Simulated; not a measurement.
# Tl2La6, r2SCAN: a self-consistent calculation at fixed positions

Program: an electronic-structure code (development build), plane waves with its own PAW datasets. The cell is a known structure type with other elements put in, at an estimated volume. It was generated, and needn't be a real material.

## Input

Lengths are in Å, energies in eV and positions fractional. Keys for the starting density, mixing and convergence are left out.

```yaml
crystal:
  lattice:
    - [5.744818, 0.0, 0.0]
    - [-2.872409, 4.975162, 0.0]
    - [0.0, 0.0, 10.141501]
  atoms:
    - { symbol: Tl, position: [0.3333, 0.6667, 0.25] }
    - { symbol: Tl, position: [0.6666, 0.3333, 0.75] }
    - { symbol: La, position: [0.0, 0.0, 0.25] }
    - { symbol: La, position: [0.0, 0.0, 0.75] }
    - { symbol: La, position: [0.3333, 0.6667, 0.583] }
    - { symbol: La, position: [0.6666, 0.3333, 0.083] }
    - { symbol: La, position: [0.3333, 0.6667, 0.917] }
    - { symbol: La, position: [0.6667, 0.3334, 0.417] }
kpoints:
  mp_grid: { grid: [4, 4, 2], shift: [0.0, 0.0, 0.0] }
magnetization:
  spin_polarized: false
scf:
  occupations: { method: fermi_dirac }
  lower_state_search: "off"
hamiltonian:
  pseudopotentials: { kind: paw }
  xc: r2scan
basis:
  ecutwfc: 500
```

## Result

- Free energy: -60506.7836 eV per cell, -7563.3479 eV per atom (its zero depends on the PAW datasets)
- Energy extrapolated to zero smearing: -60506.5707 eV per cell
- Valence electrons: 92
- k-points at the start of the run: 20
- Spin: not polarised

Electrons near each atom are the smooth valence density's integral over a sphere (radii in Å: Tl 1.40, La 1.40). The spheres may overlap, only waves up to 11 Å⁻¹ are summed, and the values aren't ionic charges.

| Atom | Electrons |
|---|---|
| Tl 1 | 11.43 |
| Tl 2 | 11.43 |
| La 3 | 8.18 |
| La 4 | 8.18 |
| La 5 | 8.23 |
| La 6 | 8.23 |
| La 7 | 8.23 |
| La 8 | 8.23 |

Long-wave Fourier components of the smooth valence density, as its integral over the cell times exp(-iG·r), in electrons:

| h k l | d, Å | Re | Im |
|---|---|---|---|
| 0 0 2 | 5.071 | -20.5 | 0.00 |
| 0 1 0 | 4.975 | -10.2 | 0.00 |
| 1 0 0 | 4.975 | -10.2 | -0.01 |
| 1 -1 0 | 4.975 | -10.2 | -0.01 |
| 0 1 1 | 4.467 | 5.34 | 0.00 |
| 0 1 -1 | 4.467 | -5.33 | 0.00 |
| 1 0 1 | 4.467 | -5.34 | -0.01 |
| 1 0 -1 | 4.467 | 5.33 | 0.00 |
| 1 -1 1 | 4.467 | 5.34 | 0.00 |
| 1 -1 -1 | 4.467 | -5.34 | 0.00 |
| 0 1 2 | 3.551 | -6.90 | 0.00 |
| 0 1 -2 | 3.551 | -6.90 | 0.00 |
| 1 0 2 | 3.551 | -6.89 | 0.00 |
| 1 0 -2 | 3.551 | -6.89 | 0.00 |

This state isn't known to be the ground state.
